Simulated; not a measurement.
# AuGd2Si4Al6, PBE: a self-consistent calculation at fixed positions

Program: an electronic-structure code (development build), plane waves with its own PAW datasets. The cell is a slab in vacuum. It was generated, and needn't be a real material.

## Input

Lengths are in Å, energies in eV and positions fractional. Keys for the starting density, mixing and convergence are left out.

```yaml
crystal:
  lattice:
    - [7.024978, 0.0, 0.0]
    - [-2.608947, -16.734165, 0.0]
    - [0.0, 0.0, 14.867494]
  atoms:
    - { symbol: Au, position: [0.237497, 0.001077, 0.06571] }
    - { symbol: Gd, position: [0.678467, 0.303591, 0.07244] }
    - { symbol: Gd, position: [0.811539, 0.68891, 0.063315] }
    - { symbol: Si, position: [0.395722, 0.407629, 0.069386] }
    - { symbol: Si, position: [0.111102, 0.595164, 0.066318] }
    - { symbol: Si, position: [0.986162, 0.201586, 0.071966] }
    - { symbol: Si, position: [0.518239, 0.794701, 0.066313] }
    - { symbol: Al, position: [0.056942, 0.444734, 0.064887] }
    - { symbol: Al, position: [0.43519, 0.555122, 0.067217] }
    - { symbol: Al, position: [0.938628, 0.049872, 0.070541] }
    - { symbol: Al, position: [0.554393, 0.950775, 0.070631] }
    - { symbol: Al, position: [0.308091, 0.153391, 0.069039] }
    - { symbol: Al, position: [0.207167, 0.841758, 0.068033] }
kpoints:
  mp_grid: { grid: [3, 1, 1], shift: [0.0, 0.5, 0.0] }
magnetization:
  spin_polarized: false
scf:
  occupations: { method: fermi_dirac }
  lower_state_search: "off"
hamiltonian:
  pseudopotentials: { kind: paw }
  xc: pbe
basis:
  ecutwfc: 420
```

## Result

- Free energy: -37556.4472 eV per cell, -2888.9575 eV per atom (its zero depends on the PAW datasets)
- Energy extrapolated to zero smearing: -37555.4505 eV per cell
- Valence electrons: 89
- k-points at the start of the run: 2
- Spin: not polarised

Electrons near each atom are the smooth valence density's integral over a sphere (radii in Å: Au 1.40, Gd 1.40, Si 1.40, Al 1.40). The spheres may overlap, only waves up to 11 Å⁻¹ are summed, and the values aren't ionic charges.

| Atom | Electrons |
|---|---|
| Au 1 | 17.98 |
| Gd 2 | 15.79 |
| Gd 3 | 15.80 |
| Si 4 | 3.08 |
| Si 5 | 3.10 |
| Si 6 | 3.03 |
| Si 7 | 3.05 |
| Al 8 | 1.87 |
| Al 9 | 1.95 |
| Al 10 | 1.99 |
| Al 11 | 1.87 |
| Al 12 | 1.89 |
| Al 13 | 1.87 |

Long-wave Fourier components of the smooth valence density, as its integral over the cell times exp(-iG·r), in electrons:

| h k l | d, Å | Re | Im |
|---|---|---|---|
| 0 1 0 | 16.734 | 5.42 | -0.30 |
| 0 0 1 | 14.867 | 78.0 | -35.3 |
| 0 1 1 | 11.114 | 3.77 | -1.97 |
| 0 1 -1 | 11.114 | 5.94 | 2.31 |
| 0 2 0 | 8.367 | -3.92 | -1.65 |
| 0 0 2 | 7.434 | 50.5 | -57.4 |
| 0 2 1 | 7.292 | -3.66 | 0.23 |
| 0 2 -1 | 7.292 | -3.33 | -3.61 |
| 1 0 0 | 6.941 | 0.20 | 3.51 |
| 0 1 2 | 6.794 | 1.87 | -2.36 |
| 0 1 -2 | 6.794 | 4.89 | 4.93 |
| 1 -1 0 | 6.792 | 1.48 | -29.7 |
| 1 0 1 | 6.290 | 2.12 | 3.58 |
| 1 0 -1 | 6.290 | -1.48 | 3.14 |

This state isn't known to be the ground state.
